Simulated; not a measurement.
# Ag4Hg2S4, revPBE: a self-consistent calculation at fixed positions

Program: an electronic-structure code (development build), plane waves with its own PAW datasets. The cell is strained, with displaced atoms. It was generated, and needn't be a real material.

## Input

Lengths are in Å, energies in eV and positions fractional. Keys for the starting density, mixing and convergence are left out.

```yaml
crystal:
  lattice:
    - [4.035718, -0.010843, -0.005059]
    - [-0.021487, 8.005164, -0.017322]
    - [-1.943442, -0.008409, 6.378684]
  atoms:
    - { symbol: Ag, position: [0.631825, 0.157278, 0.416961] }
    - { symbol: Ag, position: [0.3681, 0.649957, 0.08407] }
    - { symbol: Ag, position: [0.369396, 0.859853, 0.576204] }
    - { symbol: Ag, position: [0.643785, 0.353097, 0.909706] }
    - { symbol: Hg, position: [0.019757, 0.007929, 0.998307] }
    - { symbol: Hg, position: [0.023928, 0.50886, 0.498829] }
    - { symbol: S, position: [0.193645, 0.380106, 0.216248] }
    - { symbol: S, position: [0.772913, 0.877166, 0.240928] }
    - { symbol: S, position: [0.856578, 0.629397, 0.758843] }
    - { symbol: S, position: [0.214568, 0.127183, 0.737113] }
kpoints:
  mp_grid: { grid: [5, 3, 3], shift: [0.0, 0.0, 0.0] }
magnetization:
  spin_polarized: false
scf:
  occupations: { method: fermi_dirac }
  lower_state_search: "off"
hamiltonian:
  pseudopotentials: { kind: paw }
  xc: revpbe
basis:
  ecutwfc: 420
```

## Result

- Free energy: -61651.0486 eV per cell, -6165.1049 eV per atom (its zero depends on the PAW datasets)
- Energy extrapolated to zero smearing: -61651.0455 eV per cell
- Valence electrons: 140
- k-points at the start of the run: 23
- Spin: not polarised

Electrons near each atom are the smooth valence density's integral over a sphere (radii in Å: Ag 1.40, Hg 1.40, S 1.32). The spheres may overlap, only waves up to 11 Å⁻¹ are summed, and the values aren't ionic charges.

| Atom | Electrons |
|---|---|
| Ag 1 | 17.94 |
| Ag 2 | 18.07 |
| Ag 3 | 17.93 |
| Ag 4 | 18.00 |
| Hg 5 | 18.68 |
| Hg 6 | 18.71 |
| S 7 | 5.36 |
| S 8 | 5.35 |
| S 9 | 5.42 |
| S 10 | 5.40 |

Long-wave Fourier components of the smooth valence density, as its integral over the cell times exp(-iG·r), in electrons:

| h k l | d, Å | Re | Im |
|---|---|---|---|
| 0 1 0 | 8.005 | -0.08 | -0.70 |
| 0 0 1 | 6.376 | 0.40 | 0.08 |
| 0 1 -1 | 4.998 | -2.29 | -0.90 |
| 0 1 1 | 4.977 | -0.03 | -0.53 |
| 0 2 0 | 4.003 | 12.7 | -2.06 |
| 1 0 0 | 3.859 | -4.72 | -3.73 |
| 1 0 -1 | 3.836 | 1.99 | -0.96 |
| 1 -1 0 | 3.485 | -26.8 | -0.88 |
| 1 1 0 | 3.467 | 23.1 | -0.08 |
| 1 -1 -1 | 3.464 | 24.2 | 0.36 |
| 1 1 -1 | 3.454 | 26.3 | -4.81 |
| 0 2 -1 | 3.397 | 13.8 | -1.22 |
| 0 2 1 | 3.383 | -13.3 | 1.05 |
| 0 0 2 | 3.188 | 41.1 | -0.11 |

This state isn't known to be the ground state.
